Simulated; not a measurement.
# Si2Cu2Er2, PBE: a self-consistent calculation at fixed positions

Program: an electronic-structure code (development build), plane waves with its own PAW datasets. The cell matches entry 1542219 of the Crystallography Open Database, at 0.997 times its volume per atom.

## Input

Lengths are in Å, energies in eV and positions fractional. Keys for the starting density, mixing and convergence are left out.

```yaml
crystal:
  lattice:
    - [4.124458, 0.0, 0.0]
    - [-2.062229, 3.571886, 0.0]
    - [0.0, 0.0, 7.290971]
  atoms:
    - { symbol: Si, position: [0.3333, 0.6667, 0.75] }
    - { symbol: Si, position: [0.6666, 0.3333, 0.25] }
    - { symbol: Cu, position: [0.3333, 0.6667, 0.25] }
    - { symbol: Cu, position: [0.6666, 0.3333, 0.75] }
    - { symbol: Er, position: [0.0, 0.0, 0.0] }
    - { symbol: Er, position: [0.0, 0.0, 0.5] }
kpoints:
  mp_grid: { grid: [5, 5, 3], shift: [0.0, 0.0, 0.5] }
magnetization:
  spin_polarized: false
scf:
  occupations: { method: fermi_dirac }
  lower_state_search: "off"
hamiltonian:
  pseudopotentials: { kind: paw }
  xc: pbe
basis:
  ecutwfc: 420
```

## Result

- Free energy: -38697.4178 eV per cell, -6449.5696 eV per atom (its zero depends on the PAW datasets)
- Energy extrapolated to zero smearing: -38696.8632 eV per cell
- Valence electrons: 90
- k-points at the start of the run: 18
- Spin: not polarised

Electrons near each atom are the smooth valence density's integral over a sphere (radii in Å: Si 1.40, Cu 1.40, Er 1.40). The spheres may overlap, only waves up to 11 Å⁻¹ are summed, and the values aren't ionic charges.

| Atom | Electrons |
|---|---|
| Si 1 | 3.51 |
| Si 2 | 3.51 |
| Cu 3 | 18.82 |
| Cu 4 | 18.82 |
| Er 5 | 20.06 |
| Er 6 | 20.06 |

Long-wave Fourier components of the smooth valence density, as its integral over the cell times exp(-iG·r), in electrons:

| h k l | d, Å | Re | Im |
|---|---|---|---|
| 0 0 2 | 3.646 | -2.39 | 0.00 |
| 0 1 0 | 3.572 | 14.9 | 0.00 |
| 1 0 0 | 3.572 | 14.9 | -0.01 |
| 1 -1 0 | 3.572 | 14.9 | -0.01 |
| 0 1 1 | 3.208 | 23.7 | 0.00 |
| 0 1 -1 | 3.208 | -23.7 | 0.00 |
| 1 0 1 | 3.208 | -23.7 | -0.01 |
| 1 0 -1 | 3.208 | 23.7 | 0.01 |
| 1 -1 1 | 3.208 | 23.7 | 0.01 |
| 1 -1 -1 | 3.208 | -23.7 | -0.01 |
| 0 1 2 | 2.551 | 39.8 | 0.00 |
| 0 1 -2 | 2.551 | 39.8 | 0.00 |
| 1 0 2 | 2.551 | 39.8 | 0.00 |
| 1 0 -2 | 2.551 | 39.8 | 0.00 |

This state isn't known to be the ground state.
